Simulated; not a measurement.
# Pd2Ni2O4, r2SCAN +U: a self-consistent calculation at fixed positions

Program: an electronic-structure code (development build), plane waves with its own PAW datasets. The cell is a known structure type with other elements put in, at an estimated volume. It was generated, and needn't be a real material.

## Input

Lengths are in Å, energies in eV and positions fractional. Keys for the starting density, mixing and convergence are left out.

```yaml
crystal:
  lattice:
    - [0.0, 4.994898, 0.0]
    - [2.883808, 0.0, 0.0]
    - [0.0, -1.664966, 6.0413]
  atoms:
    - { symbol: Pd, position: [0.0, 0.0, 0.0], spin: 1.0 }
    - { symbol: Pd, position: [0.5, 0.5, 0.0], spin: 1.0 }
    - { symbol: Ni, position: [0.0, 0.5, 0.5], spin: 2.0 }
    - { symbol: Ni, position: [0.5, 0.0, 0.5], spin: 2.0 }
    - { symbol: O, position: [0.11215, 0.0, 0.33645], spin: 0.0 }
    - { symbol: O, position: [0.61215, 0.5, 0.33645], spin: 0.0 }
    - { symbol: O, position: [0.38785, 0.5, 0.66355], spin: 0.0 }
    - { symbol: O, position: [0.88785, 0.0, 0.66355], spin: 0.0 }
kpoints:
  mp_grid: { grid: [4, 6, 3], shift: [0.0, 0.0, 0.0] }
magnetization:
  spin_polarized: true
  magnetic_field: -72.44
scf:
  occupations: { method: cold, width: 0.0317 }
hamiltonian:
  pseudopotentials: { kind: paw }
  xc: r2scan
  hubbard:
    projectors: all-electron-ortho-atomic
    sites:
      - { species: Ni, l: d, u_eff: 1.26 }
      - { species: Pd, l: d, u_eff: 3.11 }
basis:
  ecutwfc: 500
```

## Result

- Free energy: -27930.1438 eV per cell, -3491.2680 eV per atom (its zero depends on the PAW datasets)
- Energy extrapolated to zero smearing: -27930.1438 eV per cell
- Valence electrons: 96
- k-points at the start of the run: 28
- Spin: collinear
- Total spin moment of the cell: about -2.2 μB

Electrons near each atom are the smooth valence density's integral over a sphere (radii in Å: Pd 1.40, Ni 1.38, O 0.95). The spheres may overlap, only waves up to 11 Å⁻¹ are summed, and the values aren't ionic charges. The spin moments are the program's own, from other spheres that don't overlap.

| Atom | Electrons | Spin moment, μB |
|---|---|---|
| Pd 1 | 17.31 | -0.10 |
| Pd 2 | 17.31 | -0.10 |
| Ni 3 | 18.49 | -1.09 |
| Ni 4 | 18.49 | -1.09 |
| O 5 | 5.71 | 0.05 |
| O 6 | 5.71 | 0.05 |
| O 7 | 5.71 | 0.05 |
| O 8 | 5.71 | 0.05 |

Long-wave Fourier components of the smooth valence density, as its integral over the cell times exp(-iG·r), in electrons:

| h k l | d, Å | Re | Im |
|---|---|---|---|
| 0 0 1 | 6.041 | -12.6 | 0.00 |
| 0 0 2 | 3.021 | 42.2 | 0.00 |
| 1 1 0 | 2.474 | 6.69 | 0.00 |
| 1 -1 0 | 2.474 | 6.69 | 0.00 |
| 2 0 -1 | 2.474 | 6.72 | 0.00 |
| 1 1 -1 | 2.408 | 45.0 | 0.00 |
| 1 -1 -1 | 2.408 | 45.0 | 0.00 |
| 2 0 0 | 2.408 | 45.1 | 0.00 |
| 1 1 1 | 2.187 | 26.5 | 0.00 |
| 1 -1 1 | 2.187 | 26.5 | 0.00 |
| 2 0 -2 | 2.187 | 26.5 | 0.00 |
| 1 1 -2 | 2.057 | -17.4 | 0.00 |
| 1 -1 -2 | 2.057 | -17.4 | 0.00 |
| 2 0 1 | 2.057 | -17.4 | 0.00 |

This state isn't known to be the ground state.
